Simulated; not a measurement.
# Br2Pt2Mn2, PBE: a self-consistent calculation at fixed positions

Program: an electronic-structure code (development build), plane waves with its own PAW datasets. The cell is a known structure type with other elements put in, then strained and with its atoms displaced. It was generated, and needn't be a real material.

## Input

Lengths are in Å, energies in eV and positions fractional. Keys for the starting density, mixing and convergence are left out.

```yaml
crystal:
  lattice:
    - [4.724302, 0.000528, 0.000255]
    - [-2.361694, 4.091128, -0.001065]
    - [0.000329, -0.001394, 6.08806]
  atoms:
    - { symbol: Br, position: [0.326136, 0.633554, 0.757781] }
    - { symbol: Br, position: [0.688059, 0.339251, 0.238664] }
    - { symbol: Pt, position: [0.269017, 0.632132, 0.244289] }
    - { symbol: Pt, position: [0.647325, 0.32359, 0.72366] }
    - { symbol: Mn, position: [0.971298, 0.023722, 0.995984] }
    - { symbol: Mn, position: [0.026938, 0.029845, 0.49548] }
kpoints:
  mp_grid: { grid: [5, 5, 3], shift: [0.0, 0.0, 0.5] }
magnetization:
  spin_polarized: false
scf:
  occupations: { method: fermi_dirac }
  lower_state_search: "off"
hamiltonian:
  pseudopotentials: { kind: paw }
  xc: pbe
basis:
  ecutwfc: 420
```

## Result

- Free energy: -38401.8583 eV per cell, -6400.3097 eV per atom (its zero depends on the PAW datasets)
- Energy extrapolated to zero smearing: -38401.5562 eV per cell
- Valence electrons: 80
- k-points at the start of the run: 38
- Spin: not polarised

Electrons near each atom are the smooth valence density's integral over a sphere (radii in Å: Br 1.40, Pt 1.40, Mn 1.40). The spheres may overlap, only waves up to 11 Å⁻¹ are summed, and the values aren't ionic charges.

| Atom | Electrons |
|---|---|
| Br 1 | 6.03 |
| Br 2 | 6.12 |
| Pt 3 | 16.86 |
| Pt 4 | 16.77 |
| Mn 5 | 13.90 |
| Mn 6 | 13.90 |

Long-wave Fourier components of the smooth valence density, as its integral over the cell times exp(-iG·r), in electrons:

| h k l | d, Å | Re | Im |
|---|---|---|---|
| 0 0 1 | 6.088 | -1.37 | -0.23 |
| 1 0 0 | 4.092 | 10.4 | -2.38 |
| 0 1 0 | 4.091 | 3.50 | -6.65 |
| 1 -1 0 | 4.091 | 4.60 | 2.78 |
| 0 1 -1 | 3.397 | -13.7 | 0.07 |
| 1 0 -1 | 3.396 | 16.4 | 8.00 |
| 1 -1 1 | 3.396 | 13.6 | 8.70 |
| 1 0 1 | 3.396 | -14.5 | -4.11 |
| 0 1 1 | 3.395 | 14.6 | 4.78 |
| 1 -1 -1 | 3.395 | -14.0 | 2.22 |
| 0 0 2 | 3.044 | -6.13 | -3.39 |
| 0 1 -2 | 2.443 | 31.3 | -4.54 |
| 1 -1 2 | 2.442 | 25.6 | 6.33 |
| 1 0 -2 | 2.442 | 22.9 | -0.65 |

This state isn't known to be the ground state.
